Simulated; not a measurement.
# KF, PBEsol with spin-orbit coupling: a self-consistent calculation at fixed positions

Program: an electronic-structure code (development build), plane waves with its own PAW datasets. The cell matches entry 9008652 of the Crystallography Open Database, at 1.043 times its volume per atom.

## Input

Lengths are in Å, energies in eV and positions fractional. Keys for the starting density, mixing and convergence are left out.

```yaml
crystal:
  lattice:
    - [0.0, 2.71144822, 2.71144822]
    - [2.71144822, 0.0, 2.71144822]
    - [2.71144822, 2.71144822, 0.0]
  atoms:
    - { symbol: K, position: [0.0, 0.0, 0.0] }
    - { symbol: F, position: [0.5, 0.5, 0.5] }
kpoints:
  mp_grid: { grid: [6, 6, 6], shift: [0.0, 0.0, 0.0] }
magnetization:
  noncollinear: true
  spin_orbit: true
scf:
  occupations: { method: fermi_dirac }
hamiltonian:
  pseudopotentials: { kind: paw_fr }
  xc: pbesol
basis:
  ecutwfc: 420
```

## Result

- Free energy: -2319.1161 eV per cell, -1159.5580 eV per atom (its zero depends on the PAW datasets)
- Energy extrapolated to zero smearing: -2319.1161 eV per cell
- Valence electrons: 16
- k-points at the start of the run: 16
- Spin: spinor wavefunctions, with every site's spin moment under 0.01 μB

Electrons near each atom are the smooth valence density's integral over a sphere (radii in Å: K 1.40, F 0.96). The spheres may overlap, only waves up to 11 Å⁻¹ are summed, and the values aren't ionic charges.

| Atom | Electrons |
|---|---|
| K 1 | 7.86 |
| F 2 | 6.67 |

Long-wave Fourier components of the smooth valence density, as its integral over the cell times exp(-iG·r), in electrons:

| h k l | d, Å | Re | Im |
|---|---|---|---|
| 0 0 1 | 3.131 | -0.44 | 0.00 |
| 0 1 0 | 3.131 | -0.44 | 0.00 |
| 1 0 0 | 3.131 | -0.44 | 0.00 |
| 1 1 1 | 3.131 | -0.44 | 0.00 |
| 0 1 1 | 2.711 | 9.84 | 0.00 |
| 1 0 1 | 2.711 | 9.84 | 0.00 |
| 1 1 0 | 2.711 | 9.84 | 0.00 |
| 0 1 -1 | 1.917 | 6.45 | 0.00 |
| 1 0 -1 | 1.917 | 6.45 | 0.00 |
| 1 1 2 | 1.917 | 6.45 | 0.00 |
| 1 2 1 | 1.917 | 6.45 | 0.00 |
| 1 -1 0 | 1.917 | 6.45 | 0.00 |
| 2 1 1 | 1.917 | 6.45 | 0.00 |
| 0 2 1 | 1.635 | -1.19 | 0.00 |

This state isn't known to be the ground state.
